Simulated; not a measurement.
# Ca4SnB2O6PCl3, PBE: a self-consistent calculation at fixed positions

Program: an electronic-structure code (development build), plane waves with its own PAW datasets. The cell is a stack of two films. It was generated, and needn't be a real material.

## Input

Lengths are in Å, energies in eV and positions fractional. Keys for the starting density, mixing and convergence are left out.

```yaml
crystal:
  lattice:
    - [6.06544, 0.079558, 0.028156]
    - [0.071477, 5.321672, 0.007809]
    - [0.04855, 0.014987, 10.357581]
  atoms:
    - { symbol: Ca, position: [0.694943, 0.196522, 0.040945] }
    - { symbol: Sn, position: [0.176262, 0.69322, 0.043323] }
    - { symbol: B, position: [0.553036, 0.719263, 0.21442] }
    - { symbol: B, position: [0.104479, 0.213005, 0.191661] }
    - { symbol: O, position: [0.47442, 0.82776, 0.114786] }
    - { symbol: O, position: [0.648974, 0.875621, 0.31437] }
    - { symbol: O, position: [0.575191, 0.42688, 0.222396] }
    - { symbol: O, position: [0.20369, 0.089483, 0.302278] }
    - { symbol: O, position: [0.025512, 0.053318, 0.105989] }
    - { symbol: O, position: [0.100633, 0.496981, 0.190485] }
    - { symbol: P, position: [0.680797, 0.024017, 0.809299] }
    - { symbol: Ca, position: [0.1789, 0.021537, 0.811575] }
    - { symbol: Ca, position: [0.690714, 0.533405, 0.796137] }
    - { symbol: Ca, position: [0.684986, 0.021489, 0.507078] }
    - { symbol: Cl, position: [0.681851, 0.530227, 0.520105] }
    - { symbol: Cl, position: [0.18612, 0.002282, 0.517854] }
    - { symbol: Cl, position: [0.181448, 0.530932, 0.813393] }
kpoints:
  mp_grid: { grid: [3, 4, 2], shift: [0.5, 0.5, 0.5] }
magnetization:
  spin_polarized: false
scf:
  occupations: { method: fermi_dirac }
  lower_state_search: "off"
hamiltonian:
  pseudopotentials: { kind: paw }
  xc: pbe
basis:
  ecutwfc: 420
```

## Result

- Free energy: -21012.2992 eV per cell, -1236.0176 eV per atom (its zero depends on the PAW datasets)
- Energy extrapolated to zero smearing: -21012.1292 eV per cell
- Valence electrons: 122
- k-points at the start of the run: 12
- Spin: not polarised

Electrons near each atom are the smooth valence density's integral over a sphere (radii in Å: Ca 1.40, Sn 1.40, B 1.15, O 0.95, P 1.39, Cl 1.28). The spheres may overlap, only waves up to 11 Å⁻¹ are summed, and the values aren't ionic charges.

| Atom | Electrons |
|---|---|
| Ca 1 | 8.60 |
| Sn 2 | 12.60 |
| B 3 | 4.88 |
| B 4 | 4.76 |
| O 5 | 5.95 |
| O 6 | 5.67 |
| O 7 | 5.58 |
| O 8 | 5.58 |
| O 9 | 5.90 |
| O 10 | 5.75 |
| P 11 | 4.60 |
| Ca 12 | 8.47 |
| Ca 13 | 8.52 |
| Ca 14 | 8.47 |
| Cl 15 | 6.23 |
| Cl 16 | 6.12 |
| Cl 17 | 6.33 |

Long-wave Fourier components of the smooth valence density, as its integral over the cell times exp(-iG·r), in electrons:

| h k l | d, Å | Re | Im |
|---|---|---|---|
| 0 0 1 | 10.357 | 18.9 | -11.2 |
| 1 0 0 | 6.064 | -2.26 | -0.72 |
| 0 1 0 | 5.320 | 11.0 | 5.74 |
| 1 0 1 | 5.254 | 4.89 | -10.2 |
| 1 0 -1 | 5.212 | 11.5 | -16.4 |
| 0 0 2 | 5.179 | -2.73 | -8.04 |
| 0 1 1 | 4.738 | -7.94 | 0.34 |
| 0 1 -1 | 4.727 | -8.51 | 7.95 |
| 1 1 0 | 4.053 | 10.9 | -8.34 |
| 1 0 2 | 3.956 | -0.14 | 2.92 |
| 1 -1 0 | 3.948 | -4.77 | -0.39 |
| 1 0 -2 | 3.920 | 3.76 | 7.25 |
| 1 1 1 | 3.785 | 15.0 | 9.84 |
| 1 1 -1 | 3.764 | 14.0 | 5.12 |

This state isn't known to be the ground state.
